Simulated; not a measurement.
# EuAg4In7, a composed functional: a self-consistent calculation at fixed positions

Program: an electronic-structure code (development build), plane waves with its own PAW datasets. The cell is a crystal's, with a point defect. It was generated, and needn't be a real material.

## Input

Lengths are in Å, energies in eV and positions fractional. Keys for the starting density, mixing and convergence are left out.

```yaml
crystal:
  lattice:
    - [0.064197, 0.058823, 5.874786]
    - [5.076733, -5.008087, 2.94197]
    - [5.014981, 5.010532, -2.832611]
  atoms:
    - { symbol: Eu, position: [0.016556, 0.993745, 0.983949] }
    - { symbol: Ag, position: [0.477728, 0.007032, 0.482388] }
    - { symbol: Ag, position: [0.488063, 0.509976, 0.993875] }
    - { symbol: Ag, position: [0.979258, 0.005313, 0.477946] }
    - { symbol: Ag, position: [0.960197, 0.51719, 0.998545] }
    - { symbol: In, position: [0.007026, 0.349214, 0.360528] }
    - { symbol: In, position: [0.012389, 0.646999, 0.627296] }
    - { symbol: In, position: [0.677646, 0.348724, 0.647233] }
    - { symbol: In, position: [0.490544, 0.793764, 0.786701] }
    - { symbol: In, position: [0.279277, 0.210624, 0.797561] }
    - { symbol: In, position: [0.496207, 0.216846, 0.217564] }
    - { symbol: In, position: [0.701217, 0.783415, 0.234155] }
kpoints:
  mp_grid: { grid: [4, 3, 3], shift: [0.5, 0.0, 0.5] }
magnetization:
  spin_polarized: false
scf:
  occupations: { method: fermi_dirac, width: 0.0702 }
  lower_state_search: "off"
hamiltonian:
  pseudopotentials: { kind: paw }
  xc: { exchange: { slater: 0.24, rpbe: 0.76 }, correlation: pbesol }
basis:
  ecutwfc: 420
```

## Result

- Free energy: -77923.6869 eV per cell, -6493.6406 eV per atom (its zero depends on the PAW datasets)
- Energy extrapolated to zero smearing: -77923.3560 eV per cell
- Valence electrons: 184
- k-points at the start of the run: 18
- Spin: not polarised

Electrons near each atom are the smooth valence density's integral over a sphere (radii in Å: Eu 1.40, Ag 1.40, In 1.40). The spheres may overlap, only waves up to 11 Å⁻¹ are summed, and the values aren't ionic charges.

| Atom | Electrons |
|---|---|
| Eu 1 | 14.66 |
| Ag 2 | 18.08 |
| Ag 3 | 18.03 |
| Ag 4 | 18.07 |
| Ag 5 | 18.04 |
| In 6 | 11.43 |
| In 7 | 11.42 |
| In 8 | 11.39 |
| In 9 | 11.46 |
| In 10 | 11.47 |
| In 11 | 11.46 |
| In 12 | 11.49 |

Long-wave Fourier components of the smooth valence density, as its integral over the cell times exp(-iG·r), in electrons:

| h k l | d, Å | Re | Im |
|---|---|---|---|
| 0 0 1 | 7.130 | 2.23 | 6.09 |
| 0 1 0 | 7.129 | 5.33 | -7.41 |
| 1 1 0 | 5.124 | -13.8 | -5.83 |
| 1 0 0 | 5.119 | 3.17 | 8.16 |
| 0 1 1 | 5.045 | -43.2 | 0.33 |
| 0 1 -1 | 5.038 | -31.5 | 14.7 |
| 1 1 -1 | 5.030 | 1.78 | -14.4 |
| 1 0 -1 | 5.028 | -16.6 | -3.02 |
| 1 1 1 | 3.628 | 15.5 | 6.31 |
| 1 0 1 | 3.624 | 7.64 | -6.45 |
| 1 2 0 | 3.596 | 11.3 | -5.61 |
| 1 -1 0 | 3.590 | 8.04 | -11.4 |
| 0 0 2 | 3.565 | 30.6 | 5.76 |
| 0 2 0 | 3.565 | 28.1 | 2.31 |

This state isn't known to be the ground state.
